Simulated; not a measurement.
# Cr8V4C8, r2SCAN: a self-consistent calculation at fixed positions

Program: an electronic-structure code (development build), plane waves with its own PAW datasets. The cell is disordered. It was generated, and needn't be a real material.

## Input

Lengths are in Å, energies in eV and positions fractional. Keys for the starting density, mixing and convergence are left out.

```yaml
crystal:
  lattice:
    - [6.747985, 0.12418, 0.231886]
    - [-0.177915, 5.226801, 0.408111]
    - [1.163815, -0.956431, 5.472254]
  atoms:
    - { symbol: Cr, position: [0.95124, 0.157003, 0.567286] }
    - { symbol: Cr, position: [0.772716, 0.446443, 0.878012] }
    - { symbol: Cr, position: [0.356742, 0.258003, 0.736778] }
    - { symbol: Cr, position: [0.181996, 0.435649, 0.121633] }
    - { symbol: Cr, position: [0.278023, 0.951423, 0.376454] }
    - { symbol: Cr, position: [0.967581, 0.770191, 0.326926] }
    - { symbol: Cr, position: [0.495354, 0.159237, 0.06651] }
    - { symbol: Cr, position: [0.084763, 0.980798, 0.862775] }
    - { symbol: V, position: [0.81672, 0.356026, 0.268542] }
    - { symbol: V, position: [0.514428, 0.701232, 0.76889] }
    - { symbol: V, position: [0.413814, 0.510301, 0.389777] }
    - { symbol: V, position: [0.629569, 0.962379, 0.412182] }
    - { symbol: C, position: [0.063978, 0.102606, 0.210171] }
    - { symbol: C, position: [0.971558, 0.53671, 0.580941] }
    - { symbol: C, position: [0.62916, 0.727907, 0.102802] }
    - { symbol: C, position: [0.08125, 0.407917, 0.767675] }
    - { symbol: C, position: [0.786576, 0.045025, 0.984332] }
    - { symbol: C, position: [0.650335, 0.307449, 0.612066] }
    - { symbol: C, position: [0.824927, 0.796347, 0.775608] }
    - { symbol: C, position: [0.683601, 0.035376, 0.753494] }
kpoints:
  mp_grid: { grid: [3, 4, 4], shift: [0.5, 0.0, 0.0] }
magnetization:
  spin_polarized: false
scf:
  occupations: { method: cold, width: 0.1059 }
  lower_state_search: "off"
hamiltonian:
  pseudopotentials: { kind: paw }
  xc: r2scan
basis:
  ecutwfc: 500
```

## Result

- Free energy: -40722.2687 eV per cell, -2036.1134 eV per atom (its zero depends on the PAW datasets)
- Energy extrapolated to zero smearing: -40722.2646 eV per cell
- Valence electrons: 196
- k-points at the start of the run: 26
- Spin: not polarised

Electrons near each atom are the smooth valence density's integral over a sphere (radii in Å: Cr 1.40, V 1.40, C 1.06). The spheres may overlap, only waves up to 11 Å⁻¹ are summed, and the values aren't ionic charges.

| Atom | Electrons |
|---|---|
| Cr 1 | 15.11 |
| Cr 2 | 15.06 |
| Cr 3 | 14.41 |
| Cr 4 | 14.05 |
| Cr 5 | 13.90 |
| Cr 6 | 14.36 |
| Cr 7 | 14.30 |
| Cr 8 | 14.03 |
| V 9 | 13.01 |
| V 10 | 12.70 |
| V 11 | 12.49 |
| V 12 | 13.13 |
| C 13 | 4.14 |
| C 14 | 4.08 |
| C 15 | 3.79 |
| C 16 | 4.01 |
| C 17 | 4.21 |
| C 18 | 4.20 |
| C 19 | 4.21 |
| C 20 | 4.50 |

Long-wave Fourier components of the smooth valence density, as its integral over the cell times exp(-iG·r), in electrons:

| h k l | d, Å | Re | Im |
|---|---|---|---|
| 1 0 0 | 6.564 | 1.14 | 5.01 |
| 0 0 1 | 5.490 | -5.62 | -2.10 |
| 0 1 0 | 5.219 | 7.05 | -20.3 |
| 1 0 1 | 4.802 | -8.80 | -4.48 |
| 1 1 0 | 4.107 | 1.39 | -3.73 |
| 1 -1 0 | 4.064 | 6.26 | -3.82 |
| 0 1 -1 | 3.986 | -17.1 | -9.90 |
| 1 0 -1 | 3.795 | 3.28 | 4.42 |
| 1 -1 1 | 3.682 | -1.57 | 7.69 |
| 0 1 1 | 3.607 | -2.96 | -8.09 |
| 1 1 1 | 3.402 | 3.55 | 5.83 |
| 2 0 0 | 3.282 | 10.1 | 7.17 |
| 1 1 -1 | 3.186 | -23.6 | -0.43 |
| 2 0 1 | 3.163 | -6.79 | -12.1 |

This state isn't known to be the ground state.
